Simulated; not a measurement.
# MnBa7F16, r2SCAN +U: a self-consistent calculation at fixed positions

Program: an electronic-structure code (development build), plane waves with its own PAW datasets. The cell is a crystal's, with a point defect. It was generated, and needn't be a real material.

## Input

Lengths are in Å, energies in eV and positions fractional. Keys for the starting density, mixing and convergence are left out.

```yaml
crystal:
  lattice:
    - [0.0, 6.1863225, 6.1863225]
    - [6.1863225, 0.0, 6.1863225]
    - [6.1863225, 6.1863225, 0.0]
  atoms:
    - { symbol: Mn, position: [0.0, 0.0, 0.0], spin: 5.0 }
    - { symbol: Ba, position: [0.0, 0.0, 0.5] }
    - { symbol: Ba, position: [0.0, 0.5, 0.0] }
    - { symbol: Ba, position: [0.0, 0.5, 0.5] }
    - { symbol: Ba, position: [0.5, 0.0, 0.0] }
    - { symbol: Ba, position: [0.5, 0.0, 0.5] }
    - { symbol: Ba, position: [0.5, 0.5, 0.0] }
    - { symbol: Ba, position: [0.5, 0.5, 0.5] }
    - { symbol: F, position: [0.125, 0.125, 0.125] }
    - { symbol: F, position: [0.125, 0.125, 0.625] }
    - { symbol: F, position: [0.125, 0.625, 0.125] }
    - { symbol: F, position: [0.125, 0.625, 0.625] }
    - { symbol: F, position: [0.625, 0.125, 0.125] }
    - { symbol: F, position: [0.625, 0.125, 0.625] }
    - { symbol: F, position: [0.625, 0.625, 0.125] }
    - { symbol: F, position: [0.625, 0.625, 0.625] }
    - { symbol: F, position: [0.375, 0.375, 0.375] }
    - { symbol: F, position: [0.375, 0.375, 0.875] }
    - { symbol: F, position: [0.375, 0.875, 0.375] }
    - { symbol: F, position: [0.375, 0.875, 0.875] }
    - { symbol: F, position: [0.875, 0.375, 0.375] }
    - { symbol: F, position: [0.875, 0.375, 0.875] }
    - { symbol: F, position: [0.875, 0.875, 0.375] }
    - { symbol: F, position: [0.875, 0.875, 0.875] }
kpoints:
  mp_grid: { grid: [3, 3, 3], shift: [0.0, 0.0, 0.0] }
magnetization:
  spin_polarized: true
scf:
  occupations: { method: fermi_dirac, width: 0.0212 }
hamiltonian:
  pseudopotentials: { kind: paw }
  xc: r2scan
  hubbard:
    projectors: all-electron-ortho-atomic
    sites: [{ species: Mn, l: d, u_eff: 4.23 }]
basis:
  ecutwfc: 500
```

## Result

- Free energy: -58658.7661 eV per cell, -2444.1153 eV per atom (its zero depends on the PAW datasets)
- Energy extrapolated to zero smearing: -58658.7661 eV per cell
- Valence electrons: 197
- k-points at the start of the run: 4
- Spin: collinear
- Total spin moment of the cell: about 5.0 μB

Electrons near each atom are the smooth valence density's integral over a sphere (radii in Å: Mn 1.40, Ba 1.40, F 0.96). The spheres may overlap, only waves up to 11 Å⁻¹ are summed, and the values aren't ionic charges. The spin moments are the program's own, from other spheres that don't overlap.

| Atom | Electrons | Spin moment, μB |
|---|---|---|
| Mn 1 | 13.15 | 4.73 |
| Ba 2 | 7.35 | 0.00 |
| Ba 3 | 7.35 | 0.00 |
| Ba 4 | 7.35 | 0.00 |
| Ba 5 | 7.35 | 0.00 |
| Ba 6 | 7.35 | 0.00 |
| Ba 7 | 7.35 | 0.00 |
| Ba 8 | 7.35 | 0.00 |
| F 9 | 6.71 | 0.00 |
| F 10 | 6.71 | 0.00 |
| F 11 | 6.71 | 0.00 |
| F 12 | 6.73 | 0.00 |
| F 13 | 6.71 | 0.00 |
| F 14 | 6.73 | 0.00 |
| F 15 | 6.73 | 0.00 |
| F 16 | 6.73 | 0.00 |
| F 17 | 6.73 | 0.00 |
| F 18 | 6.73 | 0.00 |
| F 19 | 6.73 | 0.00 |
| F 20 | 6.71 | 0.00 |
| F 21 | 6.73 | 0.00 |
| F 22 | 6.71 | 0.00 |
| F 23 | 6.71 | 0.00 |
| F 24 | 6.71 | 0.00 |

Eigenvalues of the Hubbard occupation matrices (spin up; spin down):

- Mn 1 3d: 1.00 1.00 1.00 1.00 1.00; 0.01 0.01 0.02 0.02 0.02

Long-wave Fourier components of the smooth valence density, as its integral over the cell times exp(-iG·r), in electrons:

| h k l | d, Å | Re | Im |
|---|---|---|---|
| 0 1 0 | 7.143 | 5.58 | 0.00 |
| 1 0 0 | 7.143 | 5.58 | 0.00 |
| 0 0 1 | 7.143 | 5.58 | 0.00 |
| 1 1 1 | 7.143 | 5.58 | 0.00 |
| 0 1 1 | 6.186 | 5.77 | 0.00 |
| 1 0 1 | 6.186 | 5.77 | 0.00 |
| 1 1 0 | 6.186 | 5.77 | 0.00 |
| 1 -1 0 | 4.374 | 6.16 | 0.00 |
| 0 1 -1 | 4.374 | 6.16 | 0.00 |
| 1 0 -1 | 4.374 | 6.16 | 0.00 |
| 1 2 1 | 4.374 | 6.16 | 0.00 |
| 2 1 1 | 4.374 | 6.16 | 0.00 |
| 1 1 2 | 4.374 | 6.16 | 0.00 |
| 0 2 1 | 3.731 | 6.44 | 0.00 |

This state isn't known to be the ground state.
